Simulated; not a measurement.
# NaBeH3, PBE: a self-consistent calculation at fixed positions

Program: an electronic-structure code (development build), plane waves with its own PAW datasets. The cell is strained, with displaced atoms. It was generated, and needn't be a real material.

## Input

Lengths are in Å, energies in eV and positions fractional. Keys for the starting density, mixing and convergence are left out.

```yaml
crystal:
  lattice:
    - [3.222873, 0.038251, 0.048763]
    - [0.038251, 3.265195, 0.027302]
    - [0.048763, 0.027302, 3.339224]
  atoms:
    - { symbol: Na, position: [0.518234, 0.512632, 0.472523] }
    - { symbol: Be, position: [0.995795, 0.999636, 0.991213] }
    - { symbol: H, position: [0.0054, 0.995262, 0.529664] }
    - { symbol: H, position: [0.527019, 0.992692, 0.997746] }
    - { symbol: H, position: [0.994212, 0.500208, 0.990891] }
kpoints:
  mp_grid: { grid: [6, 6, 5], shift: [0.0, 0.0, 0.5] }
magnetization:
  spin_polarized: false
scf:
  occupations: { method: fermi_dirac }
  lower_state_search: "off"
hamiltonian:
  pseudopotentials: { kind: paw }
  xc: pbe
basis:
  ecutwfc: 420
```

## Result

- Free energy: -1626.9420 eV per cell, -325.3884 eV per atom (its zero depends on the PAW datasets)
- Energy extrapolated to zero smearing: -1626.9420 eV per cell
- Valence electrons: 14
- k-points at the start of the run: 92
- Spin: not polarised

Electrons near each atom are the smooth valence density's integral over a sphere (radii in Å: Na 1.40, Be 1.31, H 0.66). The spheres may overlap, only waves up to 11 Å⁻¹ are summed, and the values aren't ionic charges.

| Atom | Electrons |
|---|---|
| Na 1 | 8.48 |
| Be 2 | 2.26 |
| H 3 | 0.71 |
| H 4 | 0.73 |
| H 5 | 0.72 |

Long-wave Fourier components of the smooth valence density, as its integral over the cell times exp(-iG·r), in electrons:

| h k l | d, Å | Re | Im |
|---|---|---|---|
| 0 0 1 | 3.338 | -5.33 | -0.94 |
| 0 1 0 | 3.264 | -5.40 | 0.61 |
| 1 0 0 | 3.221 | -5.36 | 0.96 |
| 1 0 1 | 2.353 | 5.51 | 0.71 |
| 0 1 1 | 2.353 | 5.48 | 0.69 |
| 1 1 0 | 2.320 | 5.34 | -1.05 |
| 0 1 -1 | 2.315 | 5.27 | -1.58 |
| 1 0 -1 | 2.284 | 5.16 | -1.65 |
| 1 -1 0 | 2.267 | 5.36 | -0.10 |
| 1 1 1 | 1.935 | -6.57 | 0.27 |
| 1 -1 1 | 1.883 | -6.35 | -0.48 |
| 1 1 -1 | 1.877 | -6.05 | 1.80 |
| 1 -1 -1 | 1.867 | -6.25 | 1.09 |
| 0 0 2 | 1.669 | 5.28 | 1.43 |

This state isn't known to be the ground state.
